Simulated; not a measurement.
# O3Sn2K2, PBE: a self-consistent calculation at fixed positions

Program: an electronic-structure code (development build), plane waves with its own PAW datasets. The cell is a known structure type with other elements put in, at an estimated volume. It was generated, and needn't be a real material.

## Input

Lengths are in Å, energies in eV and positions fractional. Keys for the starting density, mixing and convergence are left out.

```yaml
crystal:
  lattice:
    - [2.922283, 5.061542, 0.0]
    - [-2.922283, 5.061542, 0.0]
    - [0.0, -3.374358, 4.833983]
  atoms:
    - { symbol: O, position: [0.0, 0.0, 0.5] }
    - { symbol: O, position: [0.5, 0.0, 0.5] }
    - { symbol: O, position: [0.0, 0.5, 0.5] }
    - { symbol: Sn, position: [0.2351, 0.2351, 0.7053] }
    - { symbol: Sn, position: [0.7649, 0.7649, 0.2947] }
    - { symbol: K, position: [0.0, 0.0, 0.0] }
    - { symbol: K, position: [0.5, 0.5, 0.5] }
kpoints:
  mp_grid: { grid: [4, 4, 4], shift: [0.0, 0.0, 0.0] }
magnetization:
  spin_polarized: false
scf:
  occupations: { method: fermi_dirac }
  lower_state_search: "off"
hamiltonian:
  pseudopotentials: { kind: paw }
  xc: pbe
basis:
  ecutwfc: 420
```

## Result

- Free energy: -16828.2106 eV per cell, -2404.0301 eV per atom (its zero depends on the PAW datasets)
- Energy extrapolated to zero smearing: -16828.2103 eV per cell
- Valence electrons: 64
- k-points at the start of the run: 13
- Spin: not polarised

Electrons near each atom are the smooth valence density's integral over a sphere (radii in Å: O 0.95, Sn 1.40, K 1.40). The spheres may overlap, only waves up to 11 Å⁻¹ are summed, and the values aren't ionic charges.

| Atom | Electrons |
|---|---|
| O 1 | 5.78 |
| O 2 | 5.78 |
| O 3 | 5.78 |
| Sn 4 | 12.80 |
| Sn 5 | 12.80 |
| K 6 | 7.85 |
| K 7 | 7.86 |

Long-wave Fourier components of the smooth valence density, as its integral over the cell times exp(-iG·r), in electrons:

| h k l | d, Å | Re | Im |
|---|---|---|---|
| 0 0 1 | 4.834 | -22.3 | 0.00 |
| 0 1 0 | 4.779 | 7.42 | 0.00 |
| 1 0 0 | 4.779 | 7.42 | 0.00 |
| 1 1 -1 | 4.779 | 7.42 | 0.00 |
| 1 1 0 | 4.150 | -12.5 | 0.00 |
| 0 1 -1 | 4.150 | -12.5 | 0.00 |
| 1 0 -1 | 4.150 | -12.5 | 0.00 |
| 0 1 1 | 2.947 | 20.3 | 0.00 |
| 1 0 1 | 2.947 | 20.3 | 0.00 |
| 1 1 -2 | 2.947 | 20.3 | 0.00 |
| 1 2 -1 | 2.922 | 21.3 | 0.00 |
| 1 -1 0 | 2.922 | 21.3 | 0.00 |
| 2 1 -1 | 2.922 | 21.3 | 0.00 |
| 0 1 -2 | 2.517 | 9.68 | 0.00 |

This state isn't known to be the ground state.
